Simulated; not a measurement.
# Sn4Al4Er4, PBE: a self-consistent calculation at fixed positions

Program: an electronic-structure code (development build), plane waves with its own PAW datasets. The cell is a known structure type with other elements put in, then strained and with its atoms displaced. It was generated, and needn't be a real material.

## Input

Lengths are in Å, energies in eV and positions fractional. Keys for the starting density, mixing and convergence are left out.

```yaml
crystal:
  lattice:
    - [7.339372, 0.125243, 0.199605]
    - [0.079287, 4.659547, 0.026308]
    - [0.209273, 0.043569, 7.57687]
  atoms:
    - { symbol: Sn, position: [0.771759, 0.225277, 0.638877] }
    - { symbol: Sn, position: [0.760077, 0.762427, 0.125248] }
    - { symbol: Sn, position: [0.270123, 0.277234, 0.863235] }
    - { symbol: Sn, position: [0.236708, 0.744506, 0.375669] }
    - { symbol: Al, position: [0.158997, 0.267627, 0.550111] }
    - { symbol: Al, position: [0.357733, 0.758528, 0.061868] }
    - { symbol: Al, position: [0.639642, 0.246708, 0.931761] }
    - { symbol: Al, position: [0.853695, 0.754126, 0.438083] }
    - { symbol: Er, position: [0.025763, 0.262757, 0.175768] }
    - { symbol: Er, position: [0.470648, 0.805737, 0.653064] }
    - { symbol: Er, position: [0.529364, 0.27338, 0.324807] }
    - { symbol: Er, position: [0.976476, 0.761614, 0.811385] }
kpoints:
  mp_grid: { grid: [3, 4, 3], shift: [0.5, 0.5, 0.0] }
magnetization:
  spin_polarized: false
scf:
  occupations: { method: fermi_dirac }
  lower_state_search: "off"
hamiltonian:
  pseudopotentials: { kind: paw }
  xc: pbe
basis:
  ecutwfc: 420
```

## Result

- Free energy: -74593.0295 eV per cell, -6216.0858 eV per atom (its zero depends on the PAW datasets)
- Energy extrapolated to zero smearing: -74591.9719 eV per cell
- Valence electrons: 156
- k-points at the start of the run: 18
- Spin: not polarised

Electrons near each atom are the smooth valence density's integral over a sphere (radii in Å: Sn 1.40, Al 1.40, Er 1.40). The spheres may overlap, only waves up to 11 Å⁻¹ are summed, and the values aren't ionic charges.

| Atom | Electrons |
|---|---|
| Sn 1 | 12.61 |
| Sn 2 | 12.56 |
| Sn 3 | 12.54 |
| Sn 4 | 12.62 |
| Al 5 | 2.23 |
| Al 6 | 2.09 |
| Al 7 | 2.21 |
| Al 8 | 2.21 |
| Er 9 | 20.12 |
| Er 10 | 20.17 |
| Er 11 | 20.11 |
| Er 12 | 20.15 |

Long-wave Fourier components of the smooth valence density, as its integral over the cell times exp(-iG·r), in electrons:

| h k l | d, Å | Re | Im |
|---|---|---|---|
| 0 0 1 | 7.568 | -4.07 | 0.56 |
| 1 0 0 | 7.328 | 1.90 | -0.40 |
| 1 0 1 | 5.414 | 28.8 | 2.39 |
| 1 0 -1 | 5.127 | 27.5 | 0.91 |
| 0 1 0 | 4.657 | 3.73 | -0.63 |
| 1 1 0 | 3.992 | -2.41 | 5.77 |
| 0 1 1 | 3.984 | -31.3 | 6.08 |
| 0 1 -1 | 3.949 | 24.2 | -11.8 |
| 1 -1 0 | 3.872 | -3.71 | 0.98 |
| 0 0 2 | 3.784 | -37.3 | -3.75 |
| 2 0 0 | 3.664 | 23.1 | 4.23 |
| 1 1 1 | 3.588 | -28.4 | -1.21 |
| 1 1 -1 | 3.476 | -22.3 | 6.91 |
| 1 -1 1 | 3.476 | 29.6 | -4.43 |

This state isn't known to be the ground state.
